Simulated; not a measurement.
# BH2, PBE: a self-consistent calculation at fixed positions

Program: an electronic-structure code (development build), plane waves with its own PAW datasets. The cell is a crystal's, with a point defect. It was generated, and needn't be a real material.

## Input

Lengths are in Å, energies in eV and positions fractional. Keys for the starting density, mixing and convergence are left out.

```yaml
crystal:
  lattice:
    - [-0.086168, 2.078557, 2.214517]
    - [1.952415, -0.013925, 2.142273]
    - [1.946855, 2.000753, -0.008365]
  atoms:
    - { symbol: B, position: [0.966046, 0.015775, 0.008483] }
    - { symbol: H, position: [0.263775, 0.224773, 0.30223] }
    - { symbol: H, position: [0.754822, 0.7714, 0.734273] }
kpoints:
  mp_grid: { grid: [7, 7, 7], shift: [0.5, 0.5, 0.0] }
magnetization:
  spin_polarized: false
scf:
  occupations: { method: fermi_dirac, width: 0.0715 }
  lower_state_search: "off"
hamiltonian:
  pseudopotentials: { kind: paw }
  xc: pbe
basis:
  ecutwfc: 420
```

## Result

- Free energy: -183.6589 eV per cell, -61.2196 eV per atom (its zero depends on the PAW datasets)
- Energy extrapolated to zero smearing: -183.6558 eV per cell
- Valence electrons: 5
- k-points at the start of the run: 172
- Spin: not polarised

Electrons near each atom are the smooth valence density's integral over a sphere (radii in Å: B 1.15, H 0.66). The spheres may overlap, only waves up to 11 Å⁻¹ are summed, and the values aren't ionic charges.

| Atom | Electrons |
|---|---|
| B 1 | 2.35 |
| H 2 | 0.59 |
| H 3 | 0.60 |

Long-wave Fourier components of the smooth valence density, as its integral over the cell times exp(-iG·r), in electrons:

| h k l | d, Å | Re | Im |
|---|---|---|---|
| 1 0 0 | 2.481 | 0.78 | 0.18 |
| 0 1 0 | 2.373 | 0.88 | -0.07 |
| 0 0 1 | 2.358 | 0.48 | -0.01 |
| 1 1 1 | 2.344 | 0.78 | 0.03 |
| 1 1 0 | 2.181 | -0.34 | 0.12 |
| 1 0 1 | 2.044 | -0.34 | 0.24 |
| 0 1 1 | 1.990 | -0.40 | 0.02 |
| 2 1 1 | 1.513 | 0.48 | -0.10 |
| 1 0 -1 | 1.498 | 0.43 | 0.02 |
| 0 1 -1 | 1.470 | 0.39 | 0.05 |
| 1 -1 0 | 1.459 | 0.45 | -0.02 |
| 1 2 1 | 1.443 | 0.42 | -0.07 |
| 1 1 2 | 1.395 | 0.31 | -0.10 |
| 2 1 0 | 1.327 | -0.07 | -0.01 |

This state isn't known to be the ground state.
